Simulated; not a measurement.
# Cd3NbEuHg2, PBE: a self-consistent calculation at fixed positions

Program: an electronic-structure code (development build), plane waves with its own PAW datasets. The cell is a stack of two films. It was generated, and needn't be a real material.

## Input

Lengths are in Å, energies in eV and positions fractional. Keys for the starting density, mixing and convergence are left out.

```yaml
crystal:
  lattice:
    - [4.249424, -0.096845, 0.002312]
    - [0.112314, -4.588289, -0.116167]
    - [0.005443, 0.23582, 9.546814]
  atoms:
    - { symbol: Cd, position: [0.73196, 0.912824, 0.341166] }
    - { symbol: Cd, position: [0.231839, 0.77885, 0.098721] }
    - { symbol: Cd, position: [0.296255, 0.423629, 0.337098] }
    - { symbol: Nb, position: [0.758422, 0.327117, 0.154882] }
    - { symbol: Eu, position: [0.088938, 0.563282, 0.740248] }
    - { symbol: Hg, position: [0.514306, 0.135315, 0.86549] }
    - { symbol: Hg, position: [0.511684, 0.052795, 0.585689] }
kpoints:
  mp_grid: { grid: [4, 4, 2], shift: [0.5, 0.0, 0.5] }
magnetization:
  spin_polarized: true
scf:
  occupations: { method: fermi_dirac }
hamiltonian:
  pseudopotentials: { kind: paw }
  xc: pbe
basis:
  ecutwfc: 420
```

## Result

- Free energy: -65706.9743 eV per cell, -9386.7106 eV per atom (its zero depends on the PAW datasets)
- Energy extrapolated to zero smearing: -65706.8587 eV per cell
- Valence electrons: 130
- k-points at the start of the run: 16
- Spin: collinear
- Total spin moment of the cell: about 8.3 μB

Electrons near each atom are the smooth valence density's integral over a sphere (radii in Å: Cd 1.40, Nb 1.40, Eu 1.40, Hg 1.40). The spheres may overlap, only waves up to 11 Å⁻¹ are summed, and the values aren't ionic charges. The spin moments are the program's own, from other spheres that don't overlap.

| Atom | Electrons | Spin moment, μB |
|---|---|---|
| Cd 1 | 18.92 | 0.01 |
| Cd 2 | 18.74 | 0.01 |
| Cd 3 | 18.87 | 0.02 |
| Nb 4 | 11.16 | 0.61 |
| Eu 5 | 14.76 | 6.79 |
| Hg 6 | 18.66 | 0.02 |
| Hg 7 | 18.70 | 0.01 |

Long-wave Fourier components of the smooth valence density, as its integral over the cell times exp(-iG·r), in electrons:

| h k l | d, Å | Re | Im |
|---|---|---|---|
| 0 0 1 | 9.538 | -2.60 | -13.8 |
| 0 0 2 | 4.769 | -19.9 | 5.53 |
| 0 1 0 | 4.580 | 12.1 | -3.61 |
| 1 0 0 | 4.246 | -24.8 | -10.3 |
| 0 1 -1 | 4.212 | -15.0 | -2.37 |
| 0 1 1 | 4.051 | 4.70 | 10.3 |
| 1 0 1 | 3.883 | 10.3 | -13.1 |
| 1 0 -1 | 3.875 | 4.22 | -3.14 |
| 0 1 -2 | 3.389 | 4.62 | 2.74 |
| 0 1 2 | 3.224 | 30.0 | 1.45 |
| 1 1 0 | 3.190 | -16.7 | 44.2 |
| 0 0 3 | 3.179 | 8.46 | -7.45 |
| 1 0 2 | 3.176 | -18.6 | -10.4 |
| 1 0 -2 | 3.167 | -1.98 | 8.30 |

This state isn't known to be the ground state.
